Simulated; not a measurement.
# Pb2Au4Zr2S8, revPBE: a self-consistent calculation at fixed positions

Program: an electronic-structure code (development build), plane waves with its own PAW datasets. The cell is a known structure type with other elements put in, at an estimated volume, with no exact symmetry. It was generated, and needn't be a real material.

## Input

Lengths are in Å, energies in eV and positions fractional. Keys for the starting density, mixing and convergence are left out.

```yaml
crystal:
  lattice:
    - [0.0236672, 7.81818175, -0.2335431]
    - [7.63075357, -3.8868253, 0.21694042]
    - [2.10140284, 0.1877578, -5.75453854]
  atoms:
    - { symbol: Pb, position: [0.615243, 0.00095, 0.747898] }
    - { symbol: Pb, position: [0.377334, 0.992952, 0.258007] }
    - { symbol: Au, position: [0.627806, 0.502073, 0.759491] }
    - { symbol: Au, position: [0.122011, 0.496412, 0.735883] }
    - { symbol: Au, position: [0.376837, 0.508689, 0.227011] }
    - { symbol: Au, position: [0.869181, 0.494999, 0.274957] }
    - { symbol: Zr, position: [0.124805, 0.998919, 0.744447] }
    - { symbol: Zr, position: [0.883544, 0.997837, 0.243243] }
    - { symbol: S, position: [0.213819, 0.195893, 0.00274] }
    - { symbol: S, position: [0.996799, 0.811937, 0.496325] }
    - { symbol: S, position: [0.803573, 0.802935, 0.014733] }
    - { symbol: S, position: [0.990515, 0.200021, 0.505026] }
    - { symbol: S, position: [0.449208, 0.217147, 0.531037] }
    - { symbol: S, position: [0.230243, 0.788838, 0.975676] }
    - { symbol: S, position: [0.5633, 0.787588, 0.465183] }
    - { symbol: S, position: [0.757839, 0.213113, 0.042371] }
kpoints:
  mp_grid: { grid: [3, 3, 3], shift: [0.0, 0.0, 0.5] }
magnetization:
  spin_polarized: false
scf:
  occupations: { method: fermi_dirac }
  lower_state_search: "off"
hamiltonian:
  pseudopotentials: { kind: paw }
  xc: revpbe
basis:
  ecutwfc: 420
```

## Result

- Free energy: -92088.9939 eV per cell, -5755.5621 eV per atom (its zero depends on the PAW datasets)
- Energy extrapolated to zero smearing: -92088.9183 eV per cell
- Valence electrons: 176
- k-points at the start of the run: 14
- Spin: not polarised

Electrons near each atom are the smooth valence density's integral over a sphere (radii in Å: Pb 1.40, Au 1.40, Zr 1.40, S 1.32). The spheres may overlap, only waves up to 11 Å⁻¹ are summed, and the values aren't ionic charges.

| Atom | Electrons |
|---|---|
| Pb 1 | 11.99 |
| Pb 2 | 12.02 |
| Au 3 | 17.54 |
| Au 4 | 17.52 |
| Au 5 | 17.53 |
| Au 6 | 17.53 |
| Zr 7 | 10.32 |
| Zr 8 | 10.40 |
| S 9 | 5.43 |
| S 10 | 5.50 |
| S 11 | 5.48 |
| S 12 | 5.37 |
| S 13 | 5.37 |
| S 14 | 5.35 |
| S 15 | 5.38 |
| S 16 | 5.31 |

Long-wave Fourier components of the smooth valence density, as its integral over the cell times exp(-iG·r), in electrons:

| h k l | d, Å | Re | Im |
|---|---|---|---|
| 0 1 0 | 7.213 | -12.4 | 0.72 |
| 1 -1 0 | 6.910 | 1.53 | -0.96 |
| 1 0 0 | 6.823 | 1.35 | 0.89 |
| 0 0 1 | 5.774 | -1.34 | -0.86 |
| 0 1 1 | 5.477 | 1.77 | -0.12 |
| 1 0 1 | 4.950 | -1.34 | -1.64 |
| 1 -1 -1 | 4.677 | 1.46 | 1.52 |
| 1 -1 1 | 4.219 | 2.41 | 1.18 |
| 1 -2 0 | 4.122 | -1.68 | -3.09 |
| 1 1 0 | 4.067 | -1.81 | -2.06 |
| 1 0 -1 | 4.011 | -2.11 | -1.94 |
| 1 1 1 | 3.956 | 3.70 | -0.23 |
| 0 1 -1 | 3.919 | -1.37 | 0.94 |
| 2 -1 0 | 3.903 | 1.33 | 0.06 |

This state isn't known to be the ground state.
